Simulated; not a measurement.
# YRu2Ge2, PBE: a self-consistent calculation at fixed positions

Program: an electronic-structure code (development build), plane waves with its own PAW datasets. The cell is strained, with displaced atoms. It was generated, and needn't be a real material.

## Input

Lengths are in Å, energies in eV and positions fractional. Keys for the starting density, mixing and convergence are left out.

```yaml
crystal:
  lattice:
    - [0.03787, 4.171144, -0.007084]
    - [4.19117, 0.03787, -0.017326]
    - [2.13469, 2.112754, -4.712114]
  atoms:
    - { symbol: "Y", position: [0.944815, 0.983862, 0.038512] }
    - { symbol: Ru, position: [0.770051, 0.313315, 0.501284] }
    - { symbol: Ru, position: [0.253682, 0.71137, 0.480203] }
    - { symbol: Ge, position: [0.380399, 0.348479, 0.274924] }
    - { symbol: Ge, position: [0.627242, 0.612196, 0.798938] }
kpoints:
  mp_grid: { grid: [5, 5, 4], shift: [0.5, 0.5, 0.5] }
magnetization:
  spin_polarized: false
scf:
  occupations: { method: fermi_dirac, width: 0.1291 }
  lower_state_search: "off"
hamiltonian:
  pseudopotentials: { kind: paw }
  xc: pbe
basis:
  ecutwfc: 420
```

## Result

- Free energy: -24197.0782 eV per cell, -4839.4156 eV per atom (its zero depends on the PAW datasets)
- Energy extrapolated to zero smearing: -24197.0018 eV per cell
- Valence electrons: 71
- k-points at the start of the run: 50
- Spin: not polarised

Electrons near each atom are the smooth valence density's integral over a sphere (radii in Å: Y 1.40, Ru 1.40, Ge 1.40). The spheres may overlap, only waves up to 11 Å⁻¹ are summed, and the values aren't ionic charges.

| Atom | Electrons |
|---|---|
| Y 1 | 8.97 |
| Ru 2 | 15.53 |
| Ru 3 | 15.61 |
| Ge 4 | 14.10 |
| Ge 5 | 13.54 |

Long-wave Fourier components of the smooth valence density, as its integral over the cell times exp(-iG·r), in electrons:

| h k l | d, Å | Re | Im |
|---|---|---|---|
| 0 0 1 | 4.700 | -16.5 | -3.82 |
| 0 1 1 | 3.839 | -1.60 | 0.74 |
| 1 0 1 | 3.817 | -12.0 | 4.92 |
| 0 1 0 | 3.816 | -15.3 | -0.55 |
| 1 0 0 | 3.808 | -8.13 | 2.58 |
| 1 1 1 | 2.983 | 6.74 | 0.19 |
| 1 -1 0 | 2.930 | 5.51 | -1.62 |
| 1 1 2 | 2.528 | 21.3 | -1.79 |
| 0 1 2 | 2.519 | 5.93 | -5.08 |
| 1 1 0 | 2.509 | 17.9 | -0.52 |
| 1 0 2 | 2.509 | 16.2 | -5.30 |
| 1 0 -1 | 2.501 | 14.5 | 4.54 |
| 0 1 -1 | 2.499 | 18.9 | 4.92 |
| 1 -1 -1 | 2.490 | 20.7 | 1.27 |

This state isn't known to be the ground state.
